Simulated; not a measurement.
# Pr2S2, PBE: a self-consistent calculation at fixed positions

Program: an electronic-structure code (development build), plane waves with its own PAW datasets. The cell is disordered. It was generated, and needn't be a real material.

## Input

Lengths are in Å, energies in eV and positions fractional. Keys for the starting density, mixing and convergence are left out.

```yaml
crystal:
  lattice:
    - [4.634923, -0.540531, 0.081413]
    - [0.558004, 4.265145, 0.175219]
    - [-0.504057, -0.0155, 4.908891]
  atoms:
    - { symbol: Pr, position: [0.032343, 0.861763, 0.926491] }
    - { symbol: Pr, position: [0.542233, 0.354171, 0.137063] }
    - { symbol: S, position: [0.34122, 0.848055, 0.44894] }
    - { symbol: S, position: [0.800583, 0.375349, 0.644042] }
kpoints:
  mp_grid: { grid: [4, 4, 4], shift: [0.0, 0.0, 0.0] }
magnetization:
  spin_polarized: false
scf:
  occupations: { method: fermi_dirac }
  lower_state_search: "off"
hamiltonian:
  pseudopotentials: { kind: paw }
  xc: pbe
basis:
  ecutwfc: 420
```

## Result

- Free energy: -15676.8220 eV per cell, -3919.2055 eV per atom (its zero depends on the PAW datasets)
- Energy extrapolated to zero smearing: -15676.4497 eV per cell
- Valence electrons: 38
- k-points at the start of the run: 36
- Spin: not polarised

Electrons near each atom are the smooth valence density's integral over a sphere (radii in Å: Pr 1.40, S 1.32). The spheres may overlap, only waves up to 11 Å⁻¹ are summed, and the values aren't ionic charges.

| Atom | Electrons |
|---|---|
| Pr 1 | 10.56 |
| Pr 2 | 10.56 |
| S 3 | 5.33 |
| S 4 | 5.44 |

Long-wave Fourier components of the smooth valence density, as its integral over the cell times exp(-iG·r), in electrons:

| h k l | d, Å | Re | Im |
|---|---|---|---|
| 0 0 1 | 4.916 | 7.07 | -0.75 |
| 1 0 0 | 4.650 | -0.85 | 0.98 |
| 0 1 0 | 4.303 | -0.23 | 0.19 |
| 1 0 -1 | 3.530 | 4.35 | -8.76 |
| 0 1 1 | 3.280 | -2.61 | 2.46 |
| 1 0 1 | 3.245 | 1.07 | 9.17 |
| 0 1 -1 | 3.198 | 4.10 | -2.33 |
| 1 1 0 | 3.185 | 12.0 | 2.00 |
| 1 -1 0 | 3.132 | -0.41 | -12.1 |
| 1 -1 -1 | 2.736 | 7.32 | -4.83 |
| 1 1 -1 | 2.722 | 2.77 | 8.37 |
| 1 1 1 | 2.627 | 5.99 | 6.47 |
| 1 -1 1 | 2.556 | 5.01 | -6.49 |
| 0 0 2 | 2.458 | 2.89 | -1.40 |

This state isn't known to be the ground state.
